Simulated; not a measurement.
# Rh4Tb2Ge4, PBE: a self-consistent calculation at fixed positions

Program: an electronic-structure code (development build), plane waves with its own PAW datasets. The cell is strained, with displaced atoms. It was generated, and needn't be a real material.

## Input

Lengths are in Å, energies in eV and positions fractional. Keys for the starting density, mixing and convergence are left out.

```yaml
crystal:
  lattice:
    - [-2.226558, 2.251333, 5.14353]
    - [4.178608, -0.110064, -0.065682]
    - [-0.220128, 8.022126, 0.304787]
  atoms:
    - { symbol: Rh, position: [0.498089, 0.223767, 0.640586] }
    - { symbol: Rh, position: [0.502949, 0.238882, 0.118608] }
    - { symbol: Rh, position: [0.468933, 0.729705, 0.870299] }
    - { symbol: Rh, position: [0.492067, 0.759264, 0.370305] }
    - { symbol: Tb, position: [0.953536, 0.964687, 0.02179] }
    - { symbol: Tb, position: [0.002699, 0.017087, 0.504431] }
    - { symbol: Ge, position: [0.760108, 0.380639, 0.30299] }
    - { symbol: Ge, position: [0.75858, 0.370202, 0.822938] }
    - { symbol: Ge, position: [0.241522, 0.614204, 0.201496] }
    - { symbol: Ge, position: [0.237876, 0.599587, 0.680812] }
kpoints:
  mp_grid: { grid: [4, 5, 3], shift: [0.0, 0.5, 0.0] }
magnetization:
  spin_polarized: false
scf:
  occupations: { method: fermi_dirac }
  lower_state_search: "off"
hamiltonian:
  pseudopotentials: { kind: paw }
  xc: pbe
basis:
  ecutwfc: 420
```

## Result

- Free energy: -62675.8392 eV per cell, -6267.5839 eV per atom (its zero depends on the PAW datasets)
- Energy extrapolated to zero smearing: -62674.9752 eV per cell
- Valence electrons: 162
- k-points at the start of the run: 31
- Spin: not polarised

Electrons near each atom are the smooth valence density's integral over a sphere (radii in Å: Rh 1.40, Tb 1.40, Ge 1.40). The spheres may overlap, only waves up to 11 Å⁻¹ are summed, and the values aren't ionic charges.

| Atom | Electrons |
|---|---|
| Rh 1 | 16.49 |
| Rh 2 | 16.69 |
| Rh 3 | 16.50 |
| Rh 4 | 16.65 |
| Tb 5 | 16.93 |
| Tb 6 | 16.91 |
| Ge 7 | 13.47 |
| Ge 8 | 13.67 |
| Ge 9 | 13.58 |
| Ge 10 | 13.64 |

Long-wave Fourier components of the smooth valence density, as the integral over the cell of the density times exp(-iG·r), in electrons:

| h k l | d, Å | Re | Im |
|---|---|---|---|
| 0 0 1 | 7.246 | 1.35 | -1.61 |
| 1 0 1 | 5.333 | 0.23 | 3.78 |
| 1 0 0 | 5.022 | -23.6 | 0.82 |
| 1 -1 0 | 3.894 | -9.02 | 3.96 |
| 0 1 0 | 3.814 | -3.55 | -0.22 |
| 1 0 2 | 3.814 | 1.57 | 0.16 |
| 1 -1 1 | 3.758 | 0.56 | -4.38 |
| 0 0 2 | 3.623 | -7.35 | -3.31 |
| 0 1 1 | 3.571 | 0.65 | -0.09 |
| 1 0 -1 | 3.487 | -3.90 | 7.74 |
| 0 1 -1 | 3.209 | -4.38 | 2.54 |
| 1 -1 -1 | 3.175 | -0.06 | -2.27 |
| 1 -1 2 | 2.965 | 19.2 | -4.34 |
| 2 -1 1 | 2.842 | -0.62 | 2.04 |

This state isn't known to be the ground state. Spin polarisation was switched off, and a magnetic state may lie much lower.
